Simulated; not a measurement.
# P4Ni2, PBE: a self-consistent calculation at fixed positions

Program: an electronic-structure code (development build), plane waves with its own PAW datasets. The cell is a known structure type with other elements put in, then strained and with its atoms displaced. It was generated, and needn't be a real material.

## Input

Lengths are in Å, energies in eV and positions fractional. Keys for the starting density, mixing and convergence are left out.

```yaml
crystal:
  lattice:
    - [-0.032381, -0.008772, 4.755805]
    - [2.860385, -2.947175, 2.363407]
    - [2.871068, 2.925477, -2.403171]
  atoms:
    - { symbol: P, position: [0.729754, 0.458659, 0.840828] }
    - { symbol: P, position: [0.141197, 0.199274, 0.489249] }
    - { symbol: P, position: [0.257142, 0.578624, 0.178071] }
    - { symbol: P, position: [0.856516, 0.803771, 0.473202] }
    - { symbol: Ni, position: [0.259263, 0.073529, 0.010176] }
    - { symbol: Ni, position: [0.717757, 0.024192, 0.97927] }
kpoints:
  mp_grid: { grid: [5, 5, 5], shift: [0.5, 0.5, 0.5] }
magnetization:
  spin_polarized: false
scf:
  occupations: { method: fermi_dirac }
  lower_state_search: "off"
hamiltonian:
  pseudopotentials: { kind: paw }
  xc: pbe
basis:
  ecutwfc: 420
```

## Result

- Free energy: -14700.6230 eV per cell, -2450.1038 eV per atom (its zero depends on the PAW datasets)
- Energy extrapolated to zero smearing: -14700.5632 eV per cell
- Valence electrons: 56
- k-points at the start of the run: 63
- Spin: not polarised

Electrons near each atom are the smooth valence density's integral over a sphere (radii in Å: P 1.39, Ni 1.38). The spheres may overlap, only waves up to 11 Å⁻¹ are summed, and the values aren't ionic charges.

| Atom | Electrons |
|---|---|
| P 1 | 4.69 |
| P 2 | 4.52 |
| P 3 | 4.60 |
| P 4 | 4.46 |
| Ni 5 | 18.33 |
| Ni 6 | 18.21 |

Long-wave Fourier components of the smooth valence density, as its integral over the cell times exp(-iG·r), in electrons:

| h k l | d, Å | Re | Im |
|---|---|---|---|
| 0 1 0 | 4.114 | 25.4 | -8.58 |
| 0 0 1 | 4.083 | 27.6 | 0.19 |
| 1 1 -1 | 3.700 | -5.75 | 1.23 |
| 1 0 0 | 3.687 | -1.20 | -0.27 |
| 1 0 -1 | 3.685 | -0.16 | 0.73 |
| 1 1 0 | 3.635 | -8.50 | 1.78 |
| 0 1 -1 | 2.932 | 21.6 | -8.70 |
| 0 1 1 | 2.865 | 23.6 | -7.03 |
| 2 1 -1 | 2.378 | -19.1 | 4.26 |
| 1 -1 0 | 2.296 | 1.55 | 0.22 |
| 1 1 -2 | 2.292 | -4.14 | 0.74 |
| 1 2 -1 | 2.291 | -4.88 | 4.06 |
| 1 -1 -1 | 2.280 | 0.08 | 0.80 |
| 1 0 1 | 2.274 | -7.21 | -0.61 |

This state isn't known to be the ground state.
